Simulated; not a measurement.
# BBr2, HSE06: a self-consistent calculation at fixed positions

Program: an electronic-structure code (development build), plane waves with its own PAW datasets. The cell is a known structure type with other elements put in, then strained and with its atoms displaced. It was generated, and needn't be a real material.

## Input

Lengths are in Å, energies in eV and positions fractional. Keys for the starting density, mixing and convergence are left out.

```yaml
crystal:
  lattice:
    - [3.717043, -0.019558, 0.007374]
    - [-1.875459, 3.19703, 0.007902]
    - [0.012165, 0.022076, 6.142847]
  atoms:
    - { symbol: B, position: [0.984138, 0.994534, 0.006607] }
    - { symbol: Br, position: [0.293461, 0.660603, 0.244462] }
    - { symbol: Br, position: [0.647494, 0.314287, 0.747995] }
kpoints:
  mp_grid: { grid: [4, 4, 2], shift: [0, 0, 0] }
magnetization:
  spin_polarized: false
scf:
  occupations: { method: fermi_dirac }
hamiltonian:
  pseudopotentials: { kind: paw }
  xc: hse06
basis:
  ecutwfc: 420
```

## Result

The hybrid ran on the mesh above. Its free energy and density were then corrected to a 6×6×3 mesh, by adding the change that a PBE run showed between the two meshes.

- Free energy: -5723.0692 eV per cell, -1907.6897 eV per atom (its zero depends on the PAW datasets)
- Valence electrons: 17
- k-points at the start of the run: 20
- Spin: not polarised

Electrons near each atom are the smooth valence density's integral over a sphere (radii in Å: B 1.15, Br 1.40). The spheres may overlap, only waves up to 11 Å⁻¹ are summed, and the values aren't ionic charges.

| Atom | Electrons |
|---|---|
| B 1 | 1.92 |
| Br 2 | 5.94 |
| Br 3 | 5.93 |

Long-wave Fourier components of the smooth valence density, as its integral over the cell times exp(-iG·r), in electrons:

| h k l | d, Å | Re | Im |
|---|---|---|---|
| 0 0 1 | 6.143 | 2.43 | -0.05 |
| 1 -1 0 | 3.226 | -2.49 | -0.32 |
| 1 0 0 | 3.196 | -1.51 | -0.37 |
| 0 1 0 | 3.187 | -1.66 | -0.18 |
| 0 0 2 | 3.071 | -4.70 | -0.37 |
| 1 -1 -1 | 2.856 | -3.17 | -0.24 |
| 1 -1 1 | 2.856 | 5.02 | 0.56 |
| 1 0 1 | 2.844 | -3.47 | -0.89 |
| 0 1 1 | 2.837 | 5.35 | 0.45 |
| 1 0 -1 | 2.827 | 5.32 | 0.86 |
| 0 1 -1 | 2.821 | -3.45 | -0.17 |
| 1 -1 -2 | 2.225 | 1.89 | 0.16 |
| 1 -1 2 | 2.224 | 1.99 | 0.21 |
| 1 0 2 | 2.223 | 1.47 | 0.25 |

This state isn't known to be the ground state.
